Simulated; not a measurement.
# Ru2O5Cl2Sr3, r2SCAN: a self-consistent calculation at fixed positions

Program: an electronic-structure code (development build), plane waves with its own PAW datasets. The cell is a known structure type with other elements put in, at an estimated volume. It was generated, and needn't be a real material.

## Input

Lengths are in Å, energies in eV and positions fractional. Keys for the starting density, mixing and convergence are left out.

```yaml
crystal:
  lattice:
    - [0.0, 3.857578, 0.0]
    - [3.857578, 0.0, 0.0]
    - [1.928789, 1.928789, -12.202722]
  atoms:
    - { symbol: Ru, position: [0.92295, 0.92295, 0.1541] }
    - { symbol: Ru, position: [0.07705, 0.07705, 0.8459] }
    - { symbol: O, position: [0.0, 0.0, 0.0] }
    - { symbol: O, position: [0.41182, 0.91182, 0.17636] }
    - { symbol: O, position: [0.91182, 0.41182, 0.17636] }
    - { symbol: O, position: [0.58818, 0.08818, 0.82364] }
    - { symbol: O, position: [0.08818, 0.58818, 0.82364] }
    - { symbol: Cl, position: [0.79525, 0.79525, 0.4095] }
    - { symbol: Cl, position: [0.20475, 0.20475, 0.5905] }
    - { symbol: Sr, position: [0.5, 0.5, 0.0] }
    - { symbol: Sr, position: [0.34453, 0.34453, 0.31094] }
    - { symbol: Sr, position: [0.65547, 0.65547, 0.68906] }
kpoints:
  mp_grid: { grid: [5, 5, 2], shift: [0.5, 0.5, 0.5] }
magnetization:
  spin_polarized: false
scf:
  occupations: { method: fermi_dirac }
  lower_state_search: "off"
hamiltonian:
  pseudopotentials: { kind: paw }
  xc: r2scan
basis:
  ecutwfc: 500
```

## Result

- Free energy: -27468.0398 eV per cell, -2289.0033 eV per atom (its zero depends on the PAW datasets)
- Energy extrapolated to zero smearing: -27467.9654 eV per cell
- Valence electrons: 106
- k-points at the start of the run: 15
- Spin: not polarised

Electrons near each atom are the smooth valence density's integral over a sphere (radii in Å: Ru 1.40, O 0.95, Cl 1.28, Sr 1.40). The spheres may overlap, only waves up to 11 Å⁻¹ are summed, and the values aren't ionic charges.

| Atom | Electrons |
|---|---|
| Ru 1 | 16.05 |
| Ru 2 | 16.05 |
| O 3 | 5.85 |
| O 4 | 5.81 |
| O 5 | 5.81 |
| O 6 | 5.81 |
| O 7 | 5.81 |
| Cl 8 | 6.29 |
| Cl 9 | 6.29 |
| Sr 10 | 8.02 |
| Sr 11 | 8.11 |
| Sr 12 | 8.11 |

Long-wave Fourier components of the smooth valence density, as its integral over the cell times exp(-iG·r), in electrons:

| h k l | d, Å | Re | Im |
|---|---|---|---|
| 0 0 1 | 12.203 | 25.0 | 0.00 |
| 0 0 2 | 6.101 | -16.5 | 0.00 |
| 0 0 3 | 4.068 | -19.5 | 0.00 |
| 0 1 0 | 3.810 | 15.3 | 0.00 |
| 0 1 1 | 3.810 | 15.3 | 0.00 |
| 1 0 0 | 3.810 | 15.3 | 0.00 |
| 1 0 1 | 3.810 | 15.3 | 0.00 |
| 0 1 2 | 3.486 | 6.29 | 0.00 |
| 0 1 -1 | 3.486 | 6.29 | 0.00 |
| 1 0 2 | 3.486 | 6.29 | 0.00 |
| 1 0 -1 | 3.486 | 6.29 | 0.00 |
| 0 0 4 | 3.051 | -14.5 | 0.00 |
| 0 1 3 | 3.026 | -9.04 | 0.00 |
| 0 1 -2 | 3.026 | -9.04 | 0.00 |

This state isn't known to be the ground state.
